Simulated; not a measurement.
# Ru2USi2, PBE +U: a self-consistent calculation at fixed positions

Program: an electronic-structure code (development build), plane waves with its own PAW datasets. The cell matches entry 1538774 of the Crystallography Open Database, at 1.048 times its volume per atom.

## Input

Lengths are in Å, energies in eV and positions fractional. Keys for the starting density, mixing and convergence are left out.

```yaml
crystal:
  lattice:
    - [-2.09449452, 2.09449452, 4.86650012]
    - [2.09449452, -2.09449452, 4.86650012]
    - [2.09449452, 2.09449452, -4.86650012]
  atoms:
    - { symbol: Ru, position: [0.75, 0.25, 0.5] }
    - { symbol: Ru, position: [0.25, 0.75, 0.5] }
    - { symbol: U, position: [0.0, 0.0, 0.0] }
    - { symbol: Si, position: [0.371, 0.371, 0.0] }
    - { symbol: Si, position: [0.629, 0.629, 0.0] }
kpoints:
  mp_grid: { grid: [5, 5, 6], shift: [0.0, 0.0, 0.5] }
magnetization:
  spin_polarized: true
scf:
  occupations: { method: fermi_dirac }
hamiltonian:
  pseudopotentials: { kind: paw }
  xc: pbe
  hubbard:
    projectors: atomic
    sites:
      - { species: Ru, l: d, u_eff: 2.98 }
      - { species: U, l: f, u_eff: 2.07 }
basis:
  ecutwfc: 420
```

## Result

- Free energy: -27117.9669 eV per cell, -5423.5934 eV per atom (its zero depends on the PAW datasets)
- Energy extrapolated to zero smearing: -27117.9299 eV per cell
- Valence electrons: 54
- k-points at the start of the run: 45
- Spin: collinear
- Total spin moment of the cell: about 2.6 μB

Electrons near each atom are the smooth valence density's integral over a sphere (radii in Å: Ru 1.40, U 1.40, Si 1.40). The spheres may overlap, only waves up to 11 Å⁻¹ are summed, and the values aren't ionic charges. The spin moments are the program's own, from other spheres that don't overlap.

| Atom | Electrons | Spin moment, μB |
|---|---|---|
| Ru 1 | 15.51 | -0.09 |
| Ru 2 | 15.51 | -0.09 |
| U 3 | 10.80 | 2.44 |
| Si 4 | 3.89 | 0.00 |
| Si 5 | 3.89 | 0.00 |

Long-wave Fourier components of the smooth valence density, as the integral over the cell of the density times exp(-iG·r), in electrons:

| h k l | d, Å | Re | Im |
|---|---|---|---|
| 1 1 -1 | 4.867 | -17.1 | 0.00 |
| 0 1 0 | 3.848 | 5.12 | 0.00 |
| 0 1 -1 | 3.848 | 5.12 | 0.00 |
| 1 0 0 | 3.848 | 5.12 | 0.00 |
| 1 0 -1 | 3.848 | 5.12 | 0.00 |
| 0 0 1 | 2.962 | -11.8 | 0.00 |
| 1 -1 0 | 2.962 | -11.8 | 0.00 |
| 1 2 -2 | 2.565 | 5.03 | 0.00 |
| 1 2 -1 | 2.565 | 5.03 | 0.00 |
| 2 1 -2 | 2.565 | 5.03 | 0.00 |
| 2 1 -1 | 2.565 | 5.03 | 0.00 |
| 0 2 -1 | 2.530 | 20.1 | 0.00 |
| 1 1 0 | 2.530 | 20.1 | 0.00 |
| 1 1 -2 | 2.530 | 20.1 | 0.00 |

This state isn't known to be the ground state. An open f shell has many self-consistent states, and a run often ends in a higher one.
